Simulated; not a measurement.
# Ni4I2, a composed functional: a self-consistent calculation at fixed positions

Program: an electronic-structure code (development build), plane waves with its own PAW datasets. The cell is a known structure type with other elements put in, at an estimated volume. It was generated, and needn't be a real material.

## Input

Lengths are in Å, energies in eV and positions fractional. Keys for the starting density, mixing and convergence are left out.

```yaml
crystal:
  lattice:
    - [0.0, 3.97582794, 3.97582794]
    - [3.97582794, 0.0, 3.97582794]
    - [3.97582794, 3.97582794, 0.0]
  atoms:
    - { symbol: Ni, position: [0.625, 0.625, 0.625] }
    - { symbol: Ni, position: [0.125, 0.625, 0.625] }
    - { symbol: Ni, position: [0.625, 0.625, 0.125] }
    - { symbol: Ni, position: [0.625, 0.125, 0.625] }
    - { symbol: I, position: [0.0, 0.0, 0.0] }
    - { symbol: I, position: [0.25, 0.25, 0.25] }
kpoints:
  mp_grid: { grid: [4, 4, 4], shift: [0.0, 0.0, 0.0] }
magnetization:
  spin_polarized: false
scf:
  occupations: { method: fermi_dirac }
  lower_state_search: "off"
hamiltonian:
  pseudopotentials: { kind: paw }
  xc:
    exchange: { pbe: { weight: 1.0, kappa: 0.454, mu: 0.1824 } }
    correlation: { pbe: { weight: 1.0, beta: 0.033 } }
basis:
  ecutwfc: 420
```

## Result

- Free energy: -38285.6557 eV per cell, -6380.9426 eV per atom (its zero depends on the PAW datasets)
- Energy extrapolated to zero smearing: -38285.3832 eV per cell
- Valence electrons: 106
- k-points at the start of the run: 8
- Spin: not polarised

Electrons near each atom are the smooth valence density's integral over a sphere (radii in Å: Ni 1.38, I 1.40). The spheres may overlap, only waves up to 11 Å⁻¹ are summed, and the values aren't ionic charges.

| Atom | Electrons |
|---|---|
| Ni 1 | 17.04 |
| Ni 2 | 17.04 |
| Ni 3 | 17.04 |
| Ni 4 | 17.04 |
| I 5 | 14.97 |
| I 6 | 14.97 |

Long-wave Fourier components of the smooth valence density, as its integral over the cell times exp(-iG·r), in electrons:

| h k l | d, Å | Re | Im |
|---|---|---|---|
| 0 0 1 | 4.591 | -9.12 | 9.12 |
| 0 1 0 | 4.591 | -9.12 | 9.12 |
| 1 0 0 | 4.591 | -9.12 | 9.12 |
| 1 1 1 | 4.591 | -9.12 | -9.12 |
| 0 1 -1 | 2.811 | 19.1 | 0.00 |
| 1 0 -1 | 2.811 | 19.1 | 0.00 |
| 1 1 2 | 2.811 | 19.1 | 0.00 |
| 1 2 1 | 2.811 | 19.1 | 0.00 |
| 1 -1 0 | 2.811 | 19.1 | 0.00 |
| 2 1 1 | 2.811 | 19.1 | 0.00 |
| 1 2 0 | 2.397 | 25.0 | 25.0 |
| 1 2 2 | 2.397 | 25.0 | -25.0 |
| 2 1 0 | 2.397 | 25.0 | 25.0 |
| 2 1 2 | 2.397 | 25.0 | -25.0 |

This state isn't known to be the ground state.
